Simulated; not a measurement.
# H2Y2C, r2SCAN: a self-consistent calculation at fixed positions

Program: an electronic-structure code (development build), plane waves with its own PAW datasets. The cell is strained, with displaced atoms. It was generated, and needn't be a real material.

## Input

Lengths are in Å, energies in eV and positions fractional. Keys for the starting density, mixing and convergence are left out.

```yaml
crystal:
  lattice:
    - [1.845725, 3.194366, 0.000693]
    - [-1.845282, 3.19411, 0.002119]
    - [-0.002339, 0.002664, 6.08106]
  atoms:
    - { symbol: H, position: [0.340817, 0.267131, 0.591904] }
    - { symbol: H, position: [0.640112, 0.69545, 0.387829] }
    - { symbol: "Y", position: [0.33521, 0.371054, 0.218144] }
    - { symbol: "Y", position: [0.687154, 0.702611, 0.781458] }
    - { symbol: C, position: [0.015019, 0.973636, 0.0067] }
kpoints:
  mp_grid: { grid: [6, 6, 3], shift: [0.0, 0.0, 0.0] }
magnetization:
  spin_polarized: false
scf:
  occupations: { method: fermi_dirac }
  lower_state_search: "off"
hamiltonian:
  pseudopotentials: { kind: paw }
  xc: r2scan
basis:
  ecutwfc: 500
```

## Result

- Free energy: -8006.1229 eV per cell, -1601.2246 eV per atom (its zero depends on the PAW datasets)
- Energy extrapolated to zero smearing: -8006.1197 eV per cell
- Valence electrons: 28
- k-points at the start of the run: 56
- Spin: not polarised

Electrons near each atom are the smooth valence density's integral over a sphere (radii in Å: H 0.66, Y 1.40, C 1.06). The spheres may overlap, only waves up to 11 Å⁻¹ are summed, and the values aren't ionic charges.

| Atom | Electrons |
|---|---|
| H 1 | 0.68 |
| H 2 | 0.68 |
| Y 3 | 8.94 |
| Y 4 | 8.91 |
| C 5 | 3.73 |

Long-wave Fourier components of the smooth valence density, as its integral over the cell times exp(-iG·r), in electrons:

| h k l | d, Å | Re | Im |
|---|---|---|---|
| 0 0 1 | 6.081 | 5.75 | -0.27 |
| 1 0 0 | 3.196 | -3.35 | 0.03 |
| 0 1 0 | 3.196 | -3.25 | 1.73 |
| 1 1 0 | 3.194 | -4.25 | 1.85 |
| 0 0 2 | 3.041 | -6.87 | -0.17 |
| 0 1 1 | 2.830 | -5.55 | 2.65 |
| 1 0 -1 | 2.829 | 10.1 | -0.68 |
| 1 0 1 | 2.829 | -5.67 | 0.52 |
| 1 1 1 | 2.829 | 9.21 | -1.90 |
| 0 1 -1 | 2.828 | 8.84 | -1.16 |
| 1 1 -1 | 2.827 | -4.89 | 3.20 |
| 0 1 2 | 2.204 | 1.22 | -0.37 |
| 1 1 2 | 2.203 | 7.47 | -1.43 |
| 1 0 -2 | 2.203 | 7.38 | -0.44 |

This state isn't known to be the ground state.
